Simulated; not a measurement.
# Sn3Cl3F3, r2SCAN: a self-consistent calculation at fixed positions

Program: an electronic-structure code (development build), plane waves with its own PAW datasets. The cell is a known structure type with other elements put in, at an estimated volume. It was generated, and needn't be a real material.

## Input

Lengths are in Å, energies in eV and positions fractional. Keys for the starting density, mixing and convergence are left out.

```yaml
crystal:
  lattice:
    - [3.714106, 6.433017, 0.0]
    - [-3.714106, 6.433017, 0.0]
    - [0.0, 0.0, 3.636739]
  atoms:
    - { symbol: Sn, position: [0.7349, 0.2651, 0.5] }
    - { symbol: Sn, position: [0.2651, 0.0, 0.5] }
    - { symbol: Sn, position: [0.0, 0.7349, 0.5] }
    - { symbol: Cl, position: [0.3333, 0.3334, 0.5] }
    - { symbol: Cl, position: [0.6667, 0.6666, 0.5] }
    - { symbol: F, position: [0.40225, 0.59775, 0.0] }
    - { symbol: F, position: [0.59775, 0.0, 0.0] }
    - { symbol: F, position: [0.0, 0.40225, 0.0] }
    - { symbol: Cl, position: [0.0, 0.0, 0.0] }
kpoints:
  mp_grid: { grid: [3, 3, 5], shift: [0.0, 0.0, 0.0] }
magnetization:
  spin_polarized: false
scf:
  occupations: { method: gaussian, width: 0.1603 }
  lower_state_search: "off"
hamiltonian:
  pseudopotentials: { kind: paw }
  xc: r2scan
basis:
  ecutwfc: 500
```

## Result

- Free energy: -23794.8626 eV per cell, -2643.8736 eV per atom (its zero depends on the PAW datasets)
- Energy extrapolated to zero smearing: -23794.8626 eV per cell
- Valence electrons: 84
- k-points at the start of the run: 12
- Spin: not polarised

Electrons near each atom are the smooth valence density's integral over a sphere (radii in Å: Sn 1.40, Cl 1.28, F 0.96). The spheres may overlap, only waves up to 11 Å⁻¹ are summed, and the values aren't ionic charges.

| Atom | Electrons |
|---|---|
| Sn 1 | 11.92 |
| Sn 2 | 11.92 |
| Sn 3 | 11.92 |
| Cl 4 | 6.18 |
| Cl 5 | 6.18 |
| F 6 | 6.63 |
| F 7 | 6.63 |
| F 8 | 6.63 |
| Cl 9 | 6.42 |

Long-wave Fourier components of the smooth valence density, as its integral over the cell times exp(-iG·r), in electrons:

| h k l | d, Å | Re | Im |
|---|---|---|---|
| 0 1 0 | 6.433 | 5.17 | 0.00 |
| 1 0 0 | 6.433 | 5.17 | 0.00 |
| 1 1 0 | 6.433 | 5.17 | 0.00 |
| 1 2 0 | 3.714 | -5.31 | -7.47 |
| 1 -1 0 | 3.714 | -5.31 | -7.47 |
| 2 1 0 | 3.714 | -5.31 | 7.47 |
| 0 0 1 | 3.637 | -14.0 | 0.00 |
| 0 2 0 | 3.216 | 1.36 | 0.00 |
| 2 0 0 | 3.216 | 1.36 | 0.00 |
| 2 2 0 | 3.216 | 1.36 | 0.00 |
| 0 1 1 | 3.166 | -3.06 | 0.00 |
| 0 1 -1 | 3.166 | -3.06 | 0.00 |
| 1 0 1 | 3.166 | -3.07 | 0.00 |
| 1 0 -1 | 3.166 | -3.07 | 0.00 |

This state isn't known to be the ground state.
